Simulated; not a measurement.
# Ba2BiSbO6, a composed functional: a self-consistent calculation at fixed positions

Program: an electronic-structure code (development build), plane waves with its own PAW datasets. The cell is a slab in vacuum. It was generated, and needn't be a real material.

## Input

Lengths are in Å, energies in eV and positions fractional. Keys for the starting density, mixing and convergence are left out.

```yaml
crystal:
  lattice:
    - [10.615884, 0.0, 0.0]
    - [-1.61304, -5.811327, 0.0]
    - [0.0, 0.0, 19.1242426]
  atoms:
    - { symbol: Ba, position: [0.175552, 0.292831, 0.45662943] }
    - { symbol: Ba, position: [0.45004, 0.925455, 0.52025336] }
    - { symbol: Bi, position: [0.816492, 0.119583, 0.48519817] }
    - { symbol: Sb, position: [0.087563, 0.734923, 0.55553795] }
    - { symbol: O, position: [0.469781, 0.44333, 0.51778336] }
    - { symbol: O, position: [0.937299, 0.891542, 0.52423714] }
    - { symbol: O, position: [0.667263, 0.792524, 0.44446205] }
    - { symbol: O, position: [0.154079, 0.795783, 0.45598279] }
    - { symbol: O, position: [0.685658, 0.339906, 0.45051344] }
    - { symbol: O, position: [0.960873, 0.442867, 0.53336583] }
kpoints:
  mp_grid: { grid: [2, 3, 1], shift: [0.5, 0.5, 0.0] }
magnetization:
  spin_polarized: false
scf:
  occupations: { method: fermi_dirac }
  lower_state_search: "off"
hamiltonian:
  pseudopotentials: { kind: paw }
  xc: { exchange: r2scan, correlation: pbe }
efield:
  axis: 3
  dipole_correction: true
basis:
  ecutwfc: 500
```

## Result

- Free energy: -34237.8718 eV per cell, -3423.7872 eV per atom (its zero depends on the PAW datasets)
- Energy extrapolated to zero smearing: -34237.7303 eV per cell
- Valence electrons: 86
- k-points at the start of the run: 3
- Spin: not polarised

Electrons near each atom are the smooth valence density's integral over a sphere (radii in Å: Ba 1.40, Bi 1.40, Sb 1.40, O 0.95). The spheres may overlap, only waves up to 11 Å⁻¹ are summed, and the values aren't ionic charges.

| Atom | Electrons |
|---|---|
| Ba 1 | 7.27 |
| Ba 2 | 7.26 |
| Bi 3 | 12.58 |
| Sb 4 | 13.25 |
| O 5 | 5.36 |
| O 6 | 5.57 |
| O 7 | 5.36 |
| O 8 | 5.60 |
| O 9 | 5.34 |
| O 10 | 5.67 |

Long-wave Fourier components of the smooth valence density, as its integral over the cell times exp(-iG·r), in electrons:

| h k l | d, Å | Re | Im |
|---|---|---|---|
| 0 0 1 | 19.124 | -82.2 | -0.44 |
| 1 0 0 | 10.229 | 16.6 | 3.62 |
| 0 0 2 | 9.562 | 71.6 | 0.82 |
| 1 0 1 | 9.020 | -12.0 | -0.06 |
| 1 0 -1 | 9.020 | -19.4 | -7.70 |
| 1 0 2 | 6.985 | 6.25 | -2.34 |
| 1 0 -2 | 6.985 | 19.7 | 11.4 |
| 0 0 3 | 6.375 | -56.3 | -1.04 |
| 0 1 0 | 5.811 | 5.42 | 6.70 |
| 1 -1 0 | 5.757 | -10.2 | -0.32 |
| 0 1 1 | 5.560 | -10.3 | -6.98 |
| 0 1 -1 | 5.560 | -0.51 | -4.74 |
| 1 -1 1 | 5.513 | 14.0 | -3.44 |
| 1 -1 -1 | 5.513 | 5.33 | 3.16 |

This state isn't known to be the ground state.
